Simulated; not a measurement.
# Tl2S4Co4, r2SCAN: a self-consistent calculation at fixed positions

Program: an electronic-structure code (development build), plane waves with its own PAW datasets. The cell is a slab in vacuum. It was generated, and needn't be a real material.

## Input

Lengths are in Å, energies in eV and positions fractional. Keys for the starting density, mixing and convergence are left out.

```yaml
crystal:
  lattice:
    - [3.638365, 0.0, 0.0]
    - [-1.96755, 7.074686, 0.0]
    - [0.0, 0.0, 23.40946904]
  atoms:
    - { symbol: Tl, position: [0.024677, 0.004979, 0.36310093] }
    - { symbol: Tl, position: [0.136292, 0.17109, 0.51750225] }
    - { symbol: S, position: [0.435221, 0.83669, 0.4594107] }
    - { symbol: S, position: [0.545812, 0.983077, 0.62099497] }
    - { symbol: S, position: [0.684723, 0.372761, 0.40853973] }
    - { symbol: S, position: [0.768142, 0.547303, 0.56830631] }
    - { symbol: Co, position: [0.787468, 0.645326, 0.4749935] }
    - { symbol: Co, position: [0.954197, 0.782605, 0.63689907] }
    - { symbol: Co, position: [0.277681, 0.569447, 0.40155681] }
    - { symbol: Co, position: [0.360542, 0.692366, 0.56024936] }
kpoints:
  mp_grid: { grid: [5, 3, 1], shift: [0.5, 0.5, 0.0] }
magnetization:
  spin_polarized: false
scf:
  occupations: { method: fermi_dirac }
  lower_state_search: "off"
hamiltonian:
  pseudopotentials: { kind: paw }
  xc: r2scan
efield:
  axis: 3
  dipole_correction: true
  amplitude: -0.287
basis:
  ecutwfc: 500
```

## Result

- Free energy: -47065.2352 eV per cell, -4706.5235 eV per atom (its zero depends on the PAW datasets)
- Energy extrapolated to zero smearing: -47065.0403 eV per cell
- Valence electrons: 118
- k-points at the start of the run: 8
- Spin: not polarised

Electrons near each atom are the smooth valence density's integral over a sphere (radii in Å: Tl 1.40, S 1.32, Co 1.39). The spheres may overlap, only waves up to 11 Å⁻¹ are summed, and the values aren't ionic charges.

| Atom | Electrons |
|---|---|
| Tl 1 | 11.15 |
| Tl 2 | 11.13 |
| S 3 | 5.44 |
| S 4 | 5.24 |
| S 5 | 5.30 |
| S 6 | 5.68 |
| Co 7 | 16.85 |
| Co 8 | 16.47 |
| Co 9 | 16.61 |
| Co 10 | 17.06 |

Long-wave Fourier components of the smooth valence density, as the integral over the cell of the density times exp(-iG·r), in electrons:

| h k l | d, Å | Re | Im |
|---|---|---|---|
| 0 0 1 | 23.410 | -98.7 | 0.22 |
| 0 0 2 | 11.705 | 52.3 | 0.47 |
| 0 0 3 | 7.803 | -5.15 | -1.90 |
| 0 1 0 | 7.075 | -10.7 | 42.3 |
| 0 1 1 | 6.772 | 0.59 | -29.4 |
| 0 1 -1 | 6.772 | 25.5 | -39.9 |
| 0 1 2 | 6.055 | -0.68 | 6.81 |
| 0 1 -2 | 6.055 | -32.9 | 25.7 |
| 0 0 4 | 5.852 | -20.4 | 2.64 |
| 0 1 3 | 5.241 | 6.67 | 13.6 |
| 0 1 -3 | 5.241 | 24.1 | -8.68 |
| 0 0 5 | 4.682 | 19.2 | -1.03 |
| 0 1 4 | 4.509 | -9.75 | -21.4 |
| 0 1 -4 | 4.509 | -1.17 | -3.48 |

This state isn't known to be the ground state. Spin polarisation was switched off, and a magnetic state may lie much lower.
